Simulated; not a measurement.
# Lu7Te2Pd2, a composed functional +U: a self-consistent calculation at fixed positions

Program: an electronic-structure code (development build), plane waves with its own PAW datasets. The cell is disordered. It was generated, and needn't be a real material.

## Input

Lengths are in Å, energies in eV and positions fractional. Keys for the starting density, mixing and convergence are left out.

```yaml
crystal:
  lattice:
    - [5.772408, 0.037977, 0.006559]
    - [0.340128, 6.880732, 0.400586]
    - [-0.255183, -0.133879, 7.180353]
  atoms:
    - { symbol: Lu, position: [0.813356, 0.160163, 0.692823] }
    - { symbol: Te, position: [0.716385, 0.543275, 0.841771] }
    - { symbol: Lu, position: [0.037962, 0.607703, 0.548971] }
    - { symbol: Lu, position: [0.699671, 0.920081, 0.333474] }
    - { symbol: Pd, position: [0.953456, 0.537966, 0.160017] }
    - { symbol: Pd, position: [0.991339, 0.858808, 0.960665] }
    - { symbol: Lu, position: [0.29934, 0.31189, 0.837779] }
    - { symbol: Lu, position: [0.402711, 0.873185, 0.738501] }
    - { symbol: Lu, position: [0.540061, 0.471081, 0.416199] }
    - { symbol: Lu, position: [0.203832, 0.16352, 0.250715] }
    - { symbol: Te, position: [0.71037, 0.245453, 0.074696] }
kpoints:
  mp_grid: { grid: [3, 3, 3], shift: [0.5, 0.5, 0.5] }
magnetization:
  spin_polarized: false
scf:
  occupations: { method: fermi_dirac }
  lower_state_search: "off"
hamiltonian:
  pseudopotentials: { kind: paw }
  xc:
    exchange: { pbe: { weight: 1.0, kappa: 1.096, mu: 0.2689 } }
    correlation: pbe
  hubbard:
    projectors: all-electron-ortho-atomic
    sites: [{ species: Pd, l: d, u_eff: 3.52 }]
basis:
  ecutwfc: 420
```

## Result

- Free energy: -131742.8246 eV per cell, -11976.6204 eV per atom (its zero depends on the PAW datasets)
- Energy extrapolated to zero smearing: -131742.6458 eV per cell
- Valence electrons: 243
- k-points at the start of the run: 14
- Spin: not polarised

Electrons near each atom are the smooth valence density's integral over a sphere (radii in Å: Lu 1.40, Te 1.40, Pd 1.40). The spheres may overlap, only waves up to 11 Å⁻¹ are summed, and the values aren't ionic charges.

| Atom | Electrons |
|---|---|
| Lu 1 | 23.03 |
| Te 2 | 14.43 |
| Lu 3 | 22.99 |
| Lu 4 | 22.90 |
| Pd 5 | 17.51 |
| Pd 6 | 17.31 |
| Lu 7 | 22.99 |
| Lu 8 | 22.87 |
| Lu 9 | 22.91 |
| Lu 10 | 22.80 |
| Te 11 | 14.44 |

Eigenvalues of the Hubbard occupation matrices (for one spin):

- Pd 5 4d: 0.92 0.94 0.95 0.96 0.97
- Pd 6 4d: 0.94 0.95 0.95 0.96 0.97

Long-wave Fourier components of the smooth valence density, as its integral over the cell times exp(-iG·r), in electrons:

| h k l | d, Å | Re | Im |
|---|---|---|---|
| 0 0 1 | 7.176 | -5.71 | 12.2 |
| 0 1 0 | 6.885 | -7.79 | -16.2 |
| 1 0 0 | 5.760 | 8.31 | 18.5 |
| 0 1 1 | 5.070 | 4.89 | -14.3 |
| 0 1 -1 | 4.872 | 15.5 | -16.9 |
| 1 0 -1 | 4.574 | 3.66 | 2.70 |
| 1 1 0 | 4.548 | -14.6 | 12.5 |
| 1 0 1 | 4.413 | 24.8 | -13.6 |
| 1 -1 0 | 4.298 | 3.16 | -11.7 |
| 1 1 -1 | 3.846 | -7.32 | -28.4 |
| 1 1 1 | 3.837 | 2.02 | 16.0 |
| 1 -1 -1 | 3.775 | 16.6 | 6.29 |
| 1 -1 1 | 3.605 | 4.78 | -46.8 |
| 0 0 2 | 3.588 | -36.7 | 19.0 |

This state isn't known to be the ground state.
